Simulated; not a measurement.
# Bi2Cd2Br2S4Hg, a composed functional: a self-consistent calculation at fixed positions

Program: an electronic-structure code (development build), plane waves with its own PAW datasets. The cell is a crystal's, with a point defect. It was generated, and needn't be a real material.

## Input

Lengths are in Å, energies in eV and positions fractional. Keys for the starting density, mixing and convergence are left out.

```yaml
crystal:
  lattice:
    - [-0.010466, 4.099721, 0.036295]
    - [6.542522, -2.066788, 0.073795]
    - [0.044533, -0.087155, -9.828786]
  atoms:
    - { symbol: Bi, position: [0.27295, 0.572369, 0.308741] }
    - { symbol: Bi, position: [0.735912, 0.463719, 0.688225] }
    - { symbol: Cd, position: [0.033932, 0.018178, 0.487862] }
    - { symbol: Cd, position: [0.925207, 0.972097, 0.996914] }
    - { symbol: Br, position: [0.690804, 0.26435, 0.077927] }
    - { symbol: Br, position: [0.37997, 0.751587, 0.923268] }
    - { symbol: S, position: [0.949298, 0.826338, 0.266337] }
    - { symbol: S, position: [0.060311, 0.13531, 0.742814] }
    - { symbol: S, position: [0.336894, 0.690425, 0.53948] }
    - { symbol: S, position: [0.669489, 0.296556, 0.442079] }
    - { symbol: Hg, position: [0.5908, 0.926003, 0.705805] }
kpoints:
  mp_grid: { grid: [5, 3, 2], shift: [0.0, 0.5, 0.5] }
magnetization:
  spin_polarized: false
scf:
  occupations: { method: fermi_dirac }
  lower_state_search: "off"
hamiltonian:
  pseudopotentials: { kind: paw }
  xc: { exchange: r2scan, correlation: pbesol }
total_charge: -2
basis:
  ecutwfc: 500
```

## Result

- Free energy: -64459.7327 eV per cell, -5859.9757 eV per atom (its zero depends on the PAW datasets)
- Energy extrapolated to zero smearing: -64459.6524 eV per cell
- Valence electrons: 130
- k-points at the start of the run: 15
- Spin: not polarised

Electrons near each atom are the smooth valence density's integral over a sphere (radii in Å: Bi 1.40, Cd 1.40, Br 1.40, S 1.32, Hg 1.40). The spheres may overlap, only waves up to 11 Å⁻¹ are summed, and the values aren't ionic charges.

| Atom | Electrons |
|---|---|
| Bi 1 | 12.92 |
| Bi 2 | 12.86 |
| Cd 3 | 18.79 |
| Cd 4 | 18.85 |
| Br 5 | 6.21 |
| Br 6 | 6.43 |
| S 7 | 5.49 |
| S 8 | 5.90 |
| S 9 | 5.72 |
| S 10 | 5.40 |
| Hg 11 | 19.32 |

Long-wave Fourier components of the smooth valence density, as its integral over the cell times exp(-iG·r), in electrons:

| h k l | d, Å | Re | Im |
|---|---|---|---|
| 0 0 1 | 9.827 | -15.5 | 16.5 |
| 0 1 0 | 6.538 | 29.7 | 12.3 |
| 0 1 -1 | 5.467 | 6.32 | -12.4 |
| 0 1 1 | 5.419 | 6.01 | 15.8 |
| 0 0 2 | 4.914 | 7.06 | -4.60 |
| 0 1 -2 | 3.946 | 31.1 | -3.55 |
| 1 -1 0 | 3.917 | 12.8 | 15.8 |
| 0 1 2 | 3.910 | 21.8 | -9.20 |
| 1 0 0 | 3.906 | 12.9 | 12.8 |
| 1 -1 -1 | 3.657 | 4.15 | 8.57 |
| 1 0 -1 | 3.655 | 20.0 | 20.9 |
| 1 -1 1 | 3.621 | -1.21 | -1.46 |
| 1 0 1 | 3.605 | -16.0 | -3.92 |
| 0 0 3 | 3.276 | 24.3 | -11.8 |

This state isn't known to be the ground state.
